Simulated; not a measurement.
# H8Na2Ga2, r2SCAN: a self-consistent calculation at fixed positions

Program: an electronic-structure code (development build), plane waves with its own PAW datasets. The cell is a slab in vacuum. It was generated, and needn't be a real material.

## Input

Lengths are in Å, energies in eV and positions fractional. Keys for the starting density, mixing and convergence are left out.

```yaml
crystal:
  lattice:
    - [4.738465, 0.0, 0.0]
    - [0.126315, -6.998496, 0.0]
    - [0.0, 0.0, 21.19120205]
  atoms:
    - { symbol: H, position: [0.726203, 0.760672, 0.59362354] }
    - { symbol: H, position: [0.150503, 0.251852, 0.51577116] }
    - { symbol: H, position: [0.74638, 0.258188, 0.59889014] }
    - { symbol: H, position: [0.130459, 0.752233, 0.50468879] }
    - { symbol: H, position: [0.658093, 0.574173, 0.48351845] }
    - { symbol: H, position: [0.311925, 0.06455, 0.40255029] }
    - { symbol: H, position: [0.304084, 0.433396, 0.40110986] }
    - { symbol: H, position: [0.645922, 0.92664, 0.4860433] }
    - { symbol: Na, position: [0.348137, 0.752532, 0.41170853] }
    - { symbol: Na, position: [0.603446, 0.253596, 0.48013669] }
    - { symbol: Ga, position: [0.780899, 0.756877, 0.51854482] }
    - { symbol: Ga, position: [0.08206, 0.261044, 0.58818262] }
kpoints:
  mp_grid: { grid: [4, 3, 1], shift: [0.0, 0.0, 0.0] }
magnetization:
  spin_polarized: false
scf:
  occupations: { method: gaussian, width: 0.039 }
  lower_state_search: "off"
hamiltonian:
  pseudopotentials: { kind: paw }
  xc: r2scan
efield:
  axis: 3
  dipole_correction: true
basis:
  ecutwfc: 500
```

## Result

- Free energy: -10680.1919 eV per cell, -890.0160 eV per atom (its zero depends on the PAW datasets)
- Energy extrapolated to zero smearing: -10680.1863 eV per cell
- Valence electrons: 52
- k-points at the start of the run: 7
- Spin: not polarised

Electrons near each atom are the smooth valence density's integral over a sphere (radii in Å: H 0.66, Na 1.40, Ga 1.40). The spheres may overlap, only waves up to 11 Å⁻¹ are summed, and the values aren't ionic charges.

| Atom | Electrons |
|---|---|
| H 1 | 0.65 |
| H 2 | 0.69 |
| H 3 | 0.64 |
| H 4 | 0.66 |
| H 5 | 0.69 |
| H 6 | 0.52 |
| H 7 | 0.52 |
| H 8 | 0.72 |
| Na 9 | 8.23 |
| Na 10 | 8.19 |
| Ga 11 | 12.56 |
| Ga 12 | 11.95 |

Long-wave Fourier components of the smooth valence density, as the integral over the cell of the density times exp(-iG·r), in electrons:

| h k l | d, Å | Re | Im |
|---|---|---|---|
| 0 0 1 | 21.191 | -47.4 | 2.37 |
| 0 0 2 | 10.596 | 35.2 | -3.98 |
| 0 0 3 | 7.064 | -19.8 | 4.40 |
| 0 1 0 | 6.998 | -0.34 | 0.17 |
| 0 1 1 | 6.646 | 7.82 | -1.31 |
| 0 1 -1 | 6.646 | -7.36 | -0.52 |
| 0 1 2 | 5.840 | -12.0 | 3.40 |
| 0 1 -2 | 5.840 | 12.1 | 2.15 |
| 0 0 4 | 5.298 | 6.19 | -3.69 |
| 0 1 3 | 4.972 | 11.2 | -5.46 |
| 0 1 -3 | 4.972 | -11.9 | -4.24 |
| 1 0 0 | 4.738 | 0.20 | 3.87 |
| 1 0 1 | 4.624 | -2.66 | 3.18 |
| 1 0 -1 | 4.624 | 3.37 | -14.1 |

This state isn't known to be the ground state.
